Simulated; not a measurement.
# SnB2F6Mg, PBE: a self-consistent calculation at fixed positions

Program: an electronic-structure code (development build), plane waves with its own PAW datasets. The cell is a known structure type with other elements put in, then strained and with its atoms displaced. It was generated, and needn't be a real material.

## Input

Lengths are in Å, energies in eV and positions fractional. Keys for the starting density, mixing and convergence are left out.

```yaml
crystal:
  lattice:
    - [2.419074, 4.203501, -0.012194]
    - [-2.403277, 4.194381, -0.020604]
    - [-2.399652, 1.375063, 5.123665]
  atoms:
    - { symbol: Sn, position: [0.499093, 0.999013, 0.502292] }
    - { symbol: B, position: [0.266999, 0.448063, 0.806463] }
    - { symbol: B, position: [0.72036, 0.560254, 0.176709] }
    - { symbol: F, position: [0.522911, 0.250528, 0.716925] }
    - { symbol: F, position: [0.231485, 0.792988, 0.737604] }
    - { symbol: F, position: [0.96507, 0.513125, 0.727388] }
    - { symbol: F, position: [0.476708, 0.770007, 0.27266] }
    - { symbol: F, position: [0.782206, 0.198307, 0.267347] }
    - { symbol: F, position: [0.026421, 0.498705, 0.264758] }
    - { symbol: Mg, position: [0.994544, 0.016657, 0.99679] }
kpoints:
  mp_grid: { grid: [5, 5, 4], shift: [0.5, 0.5, 0.0] }
magnetization:
  spin_polarized: false
scf:
  occupations: { method: fermi_dirac }
  lower_state_search: "off"
hamiltonian:
  pseudopotentials: { kind: paw }
  xc: pbe
basis:
  ecutwfc: 420
```

## Result

- Free energy: -13103.7642 eV per cell, -1310.3764 eV per atom (its zero depends on the PAW datasets)
- Energy extrapolated to zero smearing: -13103.7500 eV per cell
- Valence electrons: 72
- k-points at the start of the run: 51
- Spin: not polarised

Electrons near each atom are the smooth valence density's integral over a sphere (radii in Å: Sn 1.40, B 1.15, F 0.96, Mg 1.40). The spheres may overlap, only waves up to 11 Å⁻¹ are summed, and the values aren't ionic charges.

| Atom | Electrons |
|---|---|
| Sn 1 | 12.58 |
| B 2 | 5.19 |
| B 3 | 4.89 |
| F 4 | 6.91 |
| F 5 | 6.85 |
| F 6 | 6.92 |
| F 7 | 6.90 |
| F 8 | 6.85 |
| F 9 | 6.88 |
| Mg 10 | 8.94 |

Long-wave Fourier components of the smooth valence density, as its integral over the cell times exp(-iG·r), in electrons:

| h k l | d, Å | Re | Im |
|---|---|---|---|
| 0 0 1 | 5.133 | -5.45 | 0.32 |
| 1 1 0 | 4.059 | -2.18 | -0.83 |
| 1 0 0 | 4.041 | -1.20 | 0.39 |
| 0 1 1 | 4.022 | -1.91 | -1.10 |
| 0 1 0 | 3.681 | 6.42 | -0.20 |
| 1 0 -1 | 3.681 | 6.66 | 0.56 |
| 1 1 1 | 3.674 | 5.72 | -0.25 |
| 1 1 -1 | 2.849 | 23.4 | -1.47 |
| 1 0 1 | 2.833 | 23.3 | -0.31 |
| 0 1 2 | 2.821 | 21.1 | -0.37 |
| 0 0 2 | 2.567 | -15.3 | -0.77 |
| 0 1 -1 | 2.487 | -0.83 | 0.37 |
| 1 0 -2 | 2.482 | -2.59 | -0.51 |
| 1 1 2 | 2.474 | 0.28 | 0.52 |

This state isn't known to be the ground state.
